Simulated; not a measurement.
# CaAu2Cd2, PBE: a self-consistent calculation at fixed positions

Program: an electronic-structure code (development build), plane waves with its own PAW datasets. The cell is a known structure type with other elements put in, then strained and with its atoms displaced. It was generated, and needn't be a real material.

## Input

Lengths are in Å, energies in eV and positions fractional. Keys for the starting density, mixing and convergence are left out.

```yaml
crystal:
  lattice:
    - [0.010052, 4.654059, -0.00804]
    - [4.631628, 0.010052, 0.013848]
    - [2.30478, 2.341379, -5.358387]
  atoms:
    - { symbol: Ca, position: [0.978725, 0.966651, 0.041585] }
    - { symbol: Au, position: [0.765069, 0.229208, 0.507012] }
    - { symbol: Au, position: [0.271116, 0.743651, 0.483979] }
    - { symbol: Cd, position: [0.347596, 0.333675, 0.289897] }
    - { symbol: Cd, position: [0.640391, 0.643047, 0.714371] }
kpoints:
  mp_grid: { grid: [4, 4, 4], shift: [0.5, 0.0, 0.5] }
magnetization:
  spin_polarized: false
scf:
  occupations: { method: fermi_dirac }
  lower_state_search: "off"
hamiltonian:
  pseudopotentials: { kind: paw }
  xc: pbe
basis:
  ecutwfc: 420
```

## Result

- Free energy: -44625.0689 eV per cell, -8925.0138 eV per atom (its zero depends on the PAW datasets)
- Energy extrapolated to zero smearing: -44625.0334 eV per cell
- Valence electrons: 88
- k-points at the start of the run: 32
- Spin: not polarised

Electrons near each atom are the smooth valence density's integral over a sphere (radii in Å: Ca 1.40, Au 1.40, Cd 1.40). The spheres may overlap, only waves up to 11 Å⁻¹ are summed, and the values aren't ionic charges.

| Atom | Electrons |
|---|---|
| Ca 1 | 8.29 |
| Au 2 | 18.01 |
| Au 3 | 18.01 |
| Cd 4 | 19.09 |
| Cd 5 | 19.02 |

Long-wave Fourier components of the smooth valence density, as its integral over the cell times exp(-iG·r), in electrons:

| h k l | d, Å | Re | Im |
|---|---|---|---|
| 0 0 1 | 5.361 | -32.8 | -2.87 |
| 1 0 1 | 4.275 | -15.0 | -1.27 |
| 1 0 0 | 4.264 | -13.2 | 0.27 |
| 0 1 0 | 4.261 | -9.95 | 0.26 |
| 0 1 1 | 4.243 | -13.8 | -1.58 |
| 1 1 1 | 3.290 | 8.91 | 3.27 |
| 1 -1 0 | 3.276 | 9.59 | 3.55 |
| 1 0 2 | 2.840 | 31.0 | -1.92 |
| 0 1 -1 | 2.838 | 26.1 | 4.35 |
| 1 0 -1 | 2.830 | 30.4 | 2.96 |
| 0 1 2 | 2.821 | 25.4 | -0.91 |
| 1 1 0 | 2.806 | 18.8 | 0.23 |
| 1 -1 1 | 2.804 | 19.2 | -5.10 |
| 1 1 2 | 2.802 | 23.1 | -0.65 |

This state isn't known to be the ground state.
